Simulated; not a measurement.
# Rh3O3As3, r2SCAN: a self-consistent calculation at fixed positions

Program: an electronic-structure code (development build), plane waves with its own PAW datasets. The cell is a known structure type with other elements put in, then strained and with its atoms displaced. It was generated, and needn't be a real material.

## Input

Lengths are in Å, energies in eV and positions fractional. Keys for the starting density, mixing and convergence are left out.

```yaml
crystal:
  lattice:
    - [6.306269, -0.012985, -0.001365]
    - [-3.16438, 5.494835, -0.019025]
    - [-0.000795, -0.013253, 3.663075]
  atoms:
    - { symbol: Rh, position: [0.275907, 0.006636, 0.962413] }
    - { symbol: Rh, position: [0.727443, 0.750929, 0.973218] }
    - { symbol: Rh, position: [0.004117, 0.273355, 0.026897] }
    - { symbol: O, position: [0.615302, 0.006996, 0.523112] }
    - { symbol: O, position: [0.387708, 0.397912, 0.456208] }
    - { symbol: O, position: [0.999894, 0.577487, 0.512252] }
    - { symbol: As, position: [0.015462, 0.022847, 0.502409] }
    - { symbol: As, position: [0.327945, 0.630728, 0.985111] }
    - { symbol: As, position: [0.654091, 0.333149, 0.97888] }
kpoints:
  mp_grid: { grid: [4, 4, 5], shift: [0.0, 0.5, 0.0] }
magnetization:
  spin_polarized: false
scf:
  occupations: { method: fermi_dirac }
  lower_state_search: "off"
hamiltonian:
  pseudopotentials: { kind: paw }
  xc: r2scan
basis:
  ecutwfc: 500
```

## Result

- Free energy: -35535.3532 eV per cell, -3948.3726 eV per atom (its zero depends on the PAW datasets)
- Energy extrapolated to zero smearing: -35535.2988 eV per cell
- Valence electrons: 114
- k-points at the start of the run: 40
- Spin: not polarised

Electrons near each atom are the smooth valence density's integral over a sphere (radii in Å: Rh 1.40, O 0.95, As 1.40). The spheres may overlap, only waves up to 11 Å⁻¹ are summed, and the values aren't ionic charges.

| Atom | Electrons |
|---|---|
| Rh 1 | 16.38 |
| Rh 2 | 16.40 |
| Rh 3 | 16.56 |
| O 4 | 5.40 |
| O 5 | 5.44 |
| O 6 | 5.39 |
| As 7 | 14.35 |
| As 8 | 14.30 |
| As 9 | 14.04 |

Long-wave Fourier components of the smooth valence density, as its integral over the cell times exp(-iG·r), in electrons:

| h k l | d, Å | Re | Im |
|---|---|---|---|
| 0 1 0 | 5.488 | 6.30 | -4.98 |
| 1 -1 0 | 5.478 | 10.4 | 4.53 |
| 1 0 0 | 5.458 | 6.81 | -2.26 |
| 0 0 1 | 3.663 | 32.7 | 5.33 |
| 1 -2 0 | 3.170 | 14.8 | -17.6 |
| 1 1 0 | 3.159 | 8.44 | -12.7 |
| 2 -1 0 | 3.153 | 8.99 | 14.5 |
| 0 1 -1 | 3.057 | -5.91 | -2.53 |
| 1 -1 1 | 3.050 | -2.23 | -0.20 |
| 1 0 -1 | 3.047 | -10.0 | 2.84 |
| 1 -1 -1 | 3.040 | -10.6 | 1.77 |
| 0 1 1 | 3.037 | -13.6 | 3.43 |
| 1 0 1 | 3.036 | -11.6 | -2.66 |
| 0 2 0 | 2.744 | 1.80 | -1.65 |

This state isn't known to be the ground state.
